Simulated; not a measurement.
# Ni, a composed functional: a self-consistent calculation at fixed positions

Program: an electronic-structure code (development build), plane waves with its own PAW datasets. The system is an isolated atom, molecule or cluster in a periodic box.

## Input

Lengths are in Å, energies in eV and positions fractional. Keys for the starting density, mixing and convergence are left out.

```yaml
crystal:
  lattice:
    - [10.975327, 0.0, 0.0]
    - [0.0, 10.975327, 0.0]
    - [0.0, 0.0, 10.975327]
  atoms:
    - { symbol: Ni, position: [0.5, 0.5, 0.5], spin: 2.0 }
kpoints:
  mp_grid: { grid: [1, 1, 1], shift: [0.0, 0.0, 0.0] }
magnetization:
  spin_polarized: true
scf:
  occupations: { method: gaussian, width: 0.0198 }
hamiltonian:
  pseudopotentials: { kind: paw }
  xc: { exchange: r2scan, correlation: pbesol }
basis:
  ecutwfc: 500
```

## Result

- Free energy: -5844.9311 eV per cell, -5844.9311 eV per atom (its zero depends on the PAW datasets)
- Energy extrapolated to zero smearing: -5844.9311 eV per cell
- Valence electrons: 18
- k-points at the start of the run: 1 (the crystal's symmetry wasn't imposed)
- Spin: collinear
- Total spin moment of the cell: about 2.0 μB

Electrons near each atom are the smooth valence density's integral over a sphere (radii in Å: Ni 1.38). The spheres may overlap, only waves up to 11 Å⁻¹ are summed, and the values aren't ionic charges. The spin moments are the program's own, from other spheres that don't overlap.

| Atom | Electrons | Spin moment, μB |
|---|---|---|
| Ni 1 | 16.70 | 2.00 |

Long-wave Fourier components of the smooth valence density, as its integral over the cell times exp(-iG·r), in electrons:

| h k l | d, Å | Re | Im |
|---|---|---|---|
| 0 0 1 | 10.975 | -17.5 | 0.00 |
| 0 1 0 | 10.975 | -17.5 | 0.00 |
| 1 0 0 | 10.975 | -17.5 | 0.00 |
| 0 1 1 | 7.761 | 17.1 | 0.00 |
| 0 1 -1 | 7.761 | 17.1 | 0.00 |
| 1 0 1 | 7.761 | 17.1 | 0.00 |
| 1 0 -1 | 7.761 | 17.1 | 0.00 |
| 1 1 0 | 7.761 | 17.0 | 0.00 |
| 1 -1 0 | 7.761 | 17.0 | 0.00 |
| 1 1 1 | 6.337 | -16.6 | 0.00 |
| 1 1 -1 | 6.337 | -16.6 | 0.00 |
| 1 -1 1 | 6.337 | -16.6 | 0.00 |
| 1 -1 -1 | 6.337 | -16.6 | 0.00 |
| 0 0 2 | 5.488 | 16.3 | 0.00 |

A later search on this cell and these settings reached a state 1.4 meV per atom lower, so the state above isn't the ground state.
